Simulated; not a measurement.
# ScV2O8K3, PBE: a self-consistent calculation at fixed positions

Program: an electronic-structure code (development build), plane waves with its own PAW datasets. The cell is strained, with displaced atoms. It was generated, and needn't be a real material.

## Input

Lengths are in Å, energies in eV and positions fractional. Keys for the starting density, mixing and convergence are left out.

```yaml
crystal:
  lattice:
    - [5.52104076, 0.07439225, -0.03471027]
    - [-2.69609476, 4.91452666, -0.00674809]
    - [-0.04501291, -0.03609304, 7.36645871]
  atoms:
    - { symbol: Sc, position: [0.00969701, 0.98558962, 0.50264883], spin: 0.0 }
    - { symbol: V, position: [0.65888718, 0.32321765, 0.75333495], spin: 2.0 }
    - { symbol: V, position: [0.32089658, 0.67223706, 0.26070116], spin: 2.0 }
    - { symbol: O, position: [0.65925509, 0.33228708, 0.97304071], spin: 0.0 }
    - { symbol: O, position: [0.34654478, 0.682998, 0.03486537], spin: 0.0 }
    - { symbol: O, position: [0.33628353, 0.15452097, 0.66832048], spin: 0.0 }
    - { symbol: O, position: [0.81174104, 0.17959201, 0.66780222], spin: 0.0 }
    - { symbol: O, position: [0.83063705, 0.66923271, 0.67121803], spin: 0.0 }
    - { symbol: O, position: [0.18410977, 0.35289821, 0.33777861], spin: 0.0 }
    - { symbol: O, position: [0.18762633, 0.83752141, 0.33338607], spin: 0.0 }
    - { symbol: O, position: [0.6734115, 0.83456662, 0.32804351], spin: 0.0 }
    - { symbol: K, position: [0.67467528, 0.3206673, 0.30586264], spin: 0.0 }
    - { symbol: K, position: [0.35373271, 0.67097868, 0.68839891], spin: 0.0 }
    - { symbol: K, position: [0.9866115, 0.9996238, 0.00089289], spin: 0.0 }
kpoints:
  mp_grid: { grid: [4, 4, 3], shift: [0.0, 0.5, 0.0] }
magnetization:
  spin_polarized: true
scf:
  occupations: { method: fermi_dirac, width: 0.0235 }
hamiltonian:
  pseudopotentials: { kind: paw }
  xc: pbe
basis:
  ecutwfc: 420
```

## Result

- Free energy: -17127.3272 eV per cell, -1223.3805 eV per atom (its zero depends on the PAW datasets)
- Energy extrapolated to zero smearing: -17127.3272 eV per cell
- Valence electrons: 112
- k-points at the start of the run: 24
- Spin: collinear, with every site's spin moment under 0.01 μB

Electrons near each atom are the smooth valence density's integral over a sphere (radii in Å: Sc 1.40, V 1.40, O 0.95, K 1.40). The spheres may overlap, only waves up to 11 Å⁻¹ are summed, and the values aren't ionic charges.

| Atom | Electrons |
|---|---|
| Sc 1 | 10.19 |
| V 2 | 15.72 |
| V 3 | 15.75 |
| O 4 | 5.75 |
| O 5 | 5.69 |
| O 6 | 5.82 |
| O 7 | 5.91 |
| O 8 | 5.73 |
| O 9 | 5.77 |
| O 10 | 6.01 |
| O 11 | 5.73 |
| K 12 | 7.92 |
| K 13 | 7.92 |
| K 14 | 7.82 |

Long-wave Fourier components of the smooth valence density, as its integral over the cell times exp(-iG·r), in electrons:

| h k l | d, Å | Re | Im |
|---|---|---|---|
| 0 0 1 | 7.366 | -13.7 | -0.13 |
| 0 1 0 | 4.950 | -0.43 | 1.12 |
| 1 0 0 | 4.876 | -4.75 | 0.19 |
| 1 -1 0 | 4.768 | -4.89 | -1.18 |
| 0 1 -1 | 4.127 | -22.8 | -1.68 |
| 1 0 -1 | 4.095 | 10.8 | 3.60 |
| 0 1 1 | 4.091 | 10.7 | -0.91 |
| 1 0 1 | 4.037 | -23.4 | 0.80 |
| 1 -1 -1 | 4.013 | -22.4 | -1.03 |
| 1 -1 1 | 3.991 | 11.2 | 2.04 |
| 0 0 2 | 3.683 | -20.2 | 0.73 |
| 0 1 -2 | 2.968 | 14.1 | 1.56 |
| 1 0 -2 | 2.961 | 17.2 | -0.55 |
| 0 1 2 | 2.941 | 17.4 | -0.62 |

This state isn't known to be the ground state.
